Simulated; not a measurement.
# BiF6Mg, a composed functional: a self-consistent calculation at fixed positions

Program: an electronic-structure code (development build), plane waves with its own PAW datasets. The cell is a known structure type with other elements put in, then strained and with its atoms displaced. It was generated, and needn't be a real material.

## Input

Lengths are in Å, energies in eV and positions fractional. Keys for the starting density, mixing and convergence are left out.

```yaml
crystal:
  lattice:
    - [5.147502, 0.034047, 0.010543]
    - [-2.544265, 4.776804, -0.056142]
    - [-0.010584, -3.24643, 4.646444]
  atoms:
    - { symbol: Bi, position: [0.996268, 0.989543, 0.003267] }
    - { symbol: F, position: [0.255266, 0.913459, 0.773651] }
    - { symbol: F, position: [0.845197, 0.094489, 0.748128] }
    - { symbol: F, position: [0.675392, 0.523498, 0.756136] }
    - { symbol: F, position: [0.753245, 0.101384, 0.251597] }
    - { symbol: F, position: [0.143556, 0.886795, 0.221009] }
    - { symbol: F, position: [0.336256, 0.49756, 0.249996] }
    - { symbol: Mg, position: [0.485389, 0.984863, 0.507853] }
kpoints:
  mp_grid: { grid: [4, 5, 4], shift: [0.0, 0.0, 0.0] }
magnetization:
  spin_polarized: false
scf:
  occupations: { method: fermi_dirac }
  lower_state_search: "off"
hamiltonian:
  pseudopotentials: { kind: paw }
  xc: { exchange: r2scan, correlation: pbe }
basis:
  ecutwfc: 500
```

## Result

- Free energy: -19196.7347 eV per cell, -2399.5918 eV per atom (its zero depends on the PAW datasets)
- Energy extrapolated to zero smearing: -19196.6879 eV per cell
- Valence electrons: 67
- k-points at the start of the run: 42
- Spin: not polarised

Electrons near each atom are the smooth valence density's integral over a sphere (radii in Å: Bi 1.40, F 0.96, Mg 1.40). The spheres may overlap, only waves up to 11 Å⁻¹ are summed, and the values aren't ionic charges.

| Atom | Electrons |
|---|---|
| Bi 1 | 13.86 |
| F 2 | 6.87 |
| F 3 | 6.81 |
| F 4 | 6.87 |
| F 5 | 6.83 |
| F 6 | 6.88 |
| F 7 | 6.82 |
| Mg 8 | 9.54 |

Long-wave Fourier components of the smooth valence density, as its integral over the cell times exp(-iG·r), in electrons:

| h k l | d, Å | Re | Im |
|---|---|---|---|
| 0 0 1 | 4.612 | 4.80 | 0.20 |
| 0 1 -1 | 4.559 | 4.33 | 0.15 |
| 1 0 0 | 4.322 | 3.65 | 0.04 |
| 1 -1 0 | 4.271 | 1.94 | -0.21 |
| 0 1 0 | 3.900 | 25.0 | 2.24 |
| 1 0 -1 | 3.818 | 25.9 | -0.01 |
| 1 -1 1 | 3.803 | 24.8 | -2.37 |
| 0 1 -2 | 2.834 | 7.40 | 2.22 |
| 1 0 1 | 2.747 | 7.18 | -1.32 |
| 1 1 -1 | 2.730 | -0.32 | 3.09 |
| 1 -1 -1 | 2.727 | 6.57 | -2.40 |
| 1 -2 1 | 2.699 | -0.09 | -2.70 |
| 2 -1 0 | 2.574 | 1.34 | 0.39 |
| 0 1 1 | 2.374 | 0.28 | 1.62 |

This state isn't known to be the ground state.
